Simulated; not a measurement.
# Ni3W3Sb3, PBE: a self-consistent calculation at fixed positions

Program: an electronic-structure code (development build), plane waves with its own PAW datasets. The cell is a known structure type with other elements put in, then strained and with its atoms displaced. It was generated, and needn't be a real material.

## Input

Lengths are in Å, energies in eV and positions fractional. Keys for the starting density, mixing and convergence are left out.

```yaml
crystal:
  lattice:
    - [3.352487, 5.475692, 0.102762]
    - [-3.295824, 5.442978, 0.146142]
    - [-0.027415, 0.090818, 3.989608]
  atoms:
    - { symbol: Ni, position: [0.170639, 0.775456, 0.996162] }
    - { symbol: Ni, position: [0.747537, 0.952694, 0.977653] }
    - { symbol: Ni, position: [0.025693, 0.231905, 0.018619] }
    - { symbol: W, position: [0.58431, 0.374891, 0.463035] }
    - { symbol: W, position: [0.374393, 0.01336, 0.538783] }
    - { symbol: W, position: [0.940852, 0.6368, 0.489582] }
    - { symbol: Sb, position: [0.348417, 0.336915, 0.924305] }
    - { symbol: Sb, position: [0.609474, 0.7059, 0.998831] }
    - { symbol: Sb, position: [0.015885, 0.005059, 0.437806] }
kpoints:
  mp_grid: { grid: [3, 3, 5], shift: [0.0, 0.5, 0.5] }
magnetization:
  spin_polarized: false
scf:
  occupations: { method: fermi_dirac, width: 0.0479 }
  lower_state_search: "off"
hamiltonian:
  pseudopotentials: { kind: paw }
  xc: pbe
basis:
  ecutwfc: 420
```

## Result

- Free energy: -68118.3757 eV per cell, -7568.7084 eV per atom (its zero depends on the PAW datasets)
- Energy extrapolated to zero smearing: -68118.3465 eV per cell
- Valence electrons: 141
- k-points at the start of the run: 23
- Spin: not polarised

Electrons near each atom are the smooth valence density's integral over a sphere (radii in Å: Ni 1.38, W 1.40, Sb 1.40). The spheres may overlap, only waves up to 11 Å⁻¹ are summed, and the values aren't ionic charges.

| Atom | Electrons |
|---|---|
| Ni 1 | 18.15 |
| Ni 2 | 18.22 |
| Ni 3 | 18.00 |
| W 4 | 12.48 |
| W 5 | 12.69 |
| W 6 | 12.32 |
| Sb 7 | 13.71 |
| Sb 8 | 13.74 |
| Sb 9 | 14.06 |

Long-wave Fourier components of the smooth valence density, as its integral over the cell times exp(-iG·r), in electrons:

| h k l | d, Å | Re | Im |
|---|---|---|---|
| 1 0 0 | 5.704 | 12.1 | -2.36 |
| 0 1 0 | 5.650 | 18.8 | 5.27 |
| 1 1 0 | 5.455 | 4.44 | 3.91 |
| 0 0 1 | 3.986 | 27.8 | 1.13 |
| 1 -1 0 | 3.324 | 17.8 | 0.82 |
| 0 1 1 | 3.313 | 4.63 | 6.03 |
| 1 1 1 | 3.291 | -8.17 | -4.95 |
| 1 0 1 | 3.286 | 8.04 | -10.0 |
| 1 0 -1 | 3.249 | 0.63 | 6.03 |
| 2 1 0 | 3.205 | 5.96 | -16.8 |
| 0 1 -1 | 3.204 | 4.25 | 6.91 |
| 1 2 0 | 3.176 | -5.65 | 1.29 |
| 1 1 -1 | 3.151 | 4.02 | 11.7 |
| 2 0 0 | 2.852 | 7.63 | -12.3 |

This state isn't known to be the ground state.
